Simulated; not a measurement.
# AuTb2Si4Al6Ir, PBE: a self-consistent calculation at fixed positions

Program: an electronic-structure code (development build), plane waves with its own PAW datasets. The cell is a crystal's, with a point defect. It was generated, and needn't be a real material.

## Input

Lengths are in Å, energies in eV and positions fractional. Keys for the starting density, mixing and convergence are left out.

```yaml
crystal:
  lattice:
    - [2.187397, 3.781368, 0.007141]
    - [-2.173548, 3.773372, -0.008877]
    - [0.059772, -2.522277, 17.308259]
  atoms:
    - { symbol: Au, position: [0.022459, 0.981374, 0.991471] }
    - { symbol: Tb, position: [0.434547, 0.512895, 0.312082] }
    - { symbol: Tb, position: [0.558913, 0.592027, 0.678378] }
    - { symbol: Si, position: [0.100206, 0.200451, 0.391793] }
    - { symbol: Si, position: [0.888753, 0.879468, 0.607147] }
    - { symbol: Al, position: [0.774758, 0.668517, 0.057418] }
    - { symbol: Al, position: [0.247138, 0.42236, 0.952485] }
    - { symbol: Al, position: [0.743534, 0.847656, 0.437773] }
    - { symbol: Al, position: [0.207999, 0.112783, 0.559922] }
    - { symbol: Si, position: [0.651467, 0.857197, 0.214744] }
    - { symbol: Si, position: [0.254204, 0.142959, 0.792489] }
    - { symbol: Al, position: [0.044234, 0.056922, 0.144481] }
    - { symbol: Al, position: [0.960936, 0.912775, 0.825662] }
    - { symbol: Ir, position: [0.488301, 0.534856, 0.495438] }
kpoints:
  mp_grid: { grid: [5, 5, 1], shift: [0.5, 0.5, 0.0] }
magnetization:
  spin_polarized: false
scf:
  occupations: { method: fermi_dirac }
  lower_state_search: "off"
hamiltonian:
  pseudopotentials: { kind: paw }
  xc: pbe
basis:
  ecutwfc: 420
```

## Result

- Free energy: -50731.8037 eV per cell, -3623.7003 eV per atom (its zero depends on the PAW datasets)
- Energy extrapolated to zero smearing: -50730.9776 eV per cell
- Valence electrons: 108
- k-points at the start of the run: 13
- Spin: not polarised

Electrons near each atom are the smooth valence density's integral over a sphere (radii in Å: Au 1.40, Tb 1.40, Si 1.40, Al 1.40, Ir 1.40). The spheres may overlap, only waves up to 11 Å⁻¹ are summed, and the values aren't ionic charges.

| Atom | Electrons |
|---|---|
| Au 1 | 18.14 |
| Tb 2 | 16.95 |
| Tb 3 | 16.99 |
| Si 4 | 3.31 |
| Si 5 | 3.36 |
| Al 6 | 2.04 |
| Al 7 | 2.37 |
| Al 8 | 2.27 |
| Al 9 | 2.36 |
| Si 10 | 3.19 |
| Si 11 | 3.38 |
| Al 12 | 1.95 |
| Al 13 | 2.08 |
| Ir 14 | 15.99 |

Long-wave Fourier components of the smooth valence density, as its integral over the cell times exp(-iG·r), in electrons:

| h k l | d, Å | Re | Im |
|---|---|---|---|
| 0 0 1 | 17.307 | -14.2 | 0.09 |
| 0 0 2 | 8.654 | 10.9 | 1.12 |
| 0 0 3 | 5.769 | 28.1 | 3.20 |
| 0 0 4 | 4.327 | 21.8 | 3.29 |
| 1 0 0 | 3.775 | -19.3 | -3.63 |
| 1 1 -1 | 3.768 | -18.3 | 8.27 |
| 0 1 0 | 3.759 | -16.9 | 13.1 |
| 1 0 -1 | 3.740 | 40.8 | -3.80 |
| 1 1 0 | 3.738 | 41.4 | -9.49 |
| 0 1 -1 | 3.735 | 37.4 | -7.96 |
| 1 0 1 | 3.638 | 27.4 | 0.79 |
| 1 1 -2 | 3.627 | 21.8 | -1.61 |
| 0 1 1 | 3.615 | 27.8 | -0.29 |
| 0 1 -2 | 3.552 | 8.30 | -0.14 |

This state isn't known to be the ground state.
